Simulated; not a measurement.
# AuMg3Pt2Si2, a composed functional: a self-consistent calculation at fixed positions

Program: an electronic-structure code (development build), plane waves with its own PAW datasets. The cell is a crystal's, with a point defect. It was generated, and needn't be a real material.

## Input

Lengths are in Å, energies in eV and positions fractional. Keys for the starting density, mixing and convergence are left out.

```yaml
crystal:
  lattice:
    - [2.145273, 3.70347, 0.005752]
    - [-2.097429, 3.675847, 0.002166]
    - [0.0072, 0.009179, 8.506117]
  atoms:
    - { symbol: Au, position: [0.339736, 0.340958, 0.568169] }
    - { symbol: Mg, position: [0.668023, 0.66348, 0.083264] }
    - { symbol: Mg, position: [0.317052, 0.329485, 0.919391] }
    - { symbol: Mg, position: [0.673333, 0.674335, 0.424298] }
    - { symbol: Pt, position: [0.349002, 0.329785, 0.249544] }
    - { symbol: Pt, position: [0.65244, 0.671628, 0.747994] }
    - { symbol: Si, position: [0.984304, 0.992661, 0.257552] }
    - { symbol: Si, position: [0.003913, 0.002198, 0.753916] }
kpoints:
  mp_grid: { grid: [5, 5, 2], shift: [0.0, 0.5, 0.0] }
magnetization:
  spin_polarized: false
scf:
  occupations: { method: fermi_dirac, width: 0.0247 }
  lower_state_search: "off"
hamiltonian:
  pseudopotentials: { kind: paw }
  xc: { exchange: { rpbe: 0.79, slater: 0.21 }, correlation: pbe }
basis:
  ecutwfc: 420
```

## Result

- Free energy: -45013.8091 eV per cell, -5626.7261 eV per atom (its zero depends on the PAW datasets)
- Energy extrapolated to zero smearing: -45013.8061 eV per cell
- Valence electrons: 93
- k-points at the start of the run: 26
- Spin: not polarised

Electrons near each atom are the smooth valence density's integral over a sphere (radii in Å: Au 1.40, Mg 1.40, Pt 1.40, Si 1.40). The spheres may overlap, only waves up to 11 Å⁻¹ are summed, and the values aren't ionic charges.

| Atom | Electrons |
|---|---|
| Au 1 | 17.95 |
| Mg 2 | 9.12 |
| Mg 3 | 9.13 |
| Mg 4 | 9.20 |
| Pt 5 | 17.26 |
| Pt 6 | 17.21 |
| Si 7 | 3.55 |
| Si 8 | 3.49 |

Long-wave Fourier components of the smooth valence density, as its integral over the cell times exp(-iG·r), in electrons:

| h k l | d, Å | Re | Im |
|---|---|---|---|
| 0 0 1 | 8.506 | -8.44 | 2.95 |
| 0 0 2 | 4.253 | -9.12 | -4.79 |
| 1 0 0 | 3.699 | -29.4 | -4.84 |
| 1 1 0 | 3.689 | -26.6 | 5.77 |
| 0 1 0 | 3.657 | -27.4 | -4.63 |
| 1 0 1 | 3.395 | -1.79 | 2.74 |
| 1 0 -1 | 3.389 | 8.83 | 4.36 |
| 1 1 1 | 3.387 | 9.75 | -6.34 |
| 1 1 -1 | 3.382 | -6.39 | -4.65 |
| 0 1 -1 | 3.360 | 10.0 | 4.60 |
| 0 1 1 | 3.360 | -4.17 | 2.53 |
| 0 0 3 | 2.835 | -3.69 | 3.89 |
| 1 0 2 | 2.794 | -0.12 | -0.29 |
| 1 1 2 | 2.790 | 0.20 | 2.89 |

This state isn't known to be the ground state.
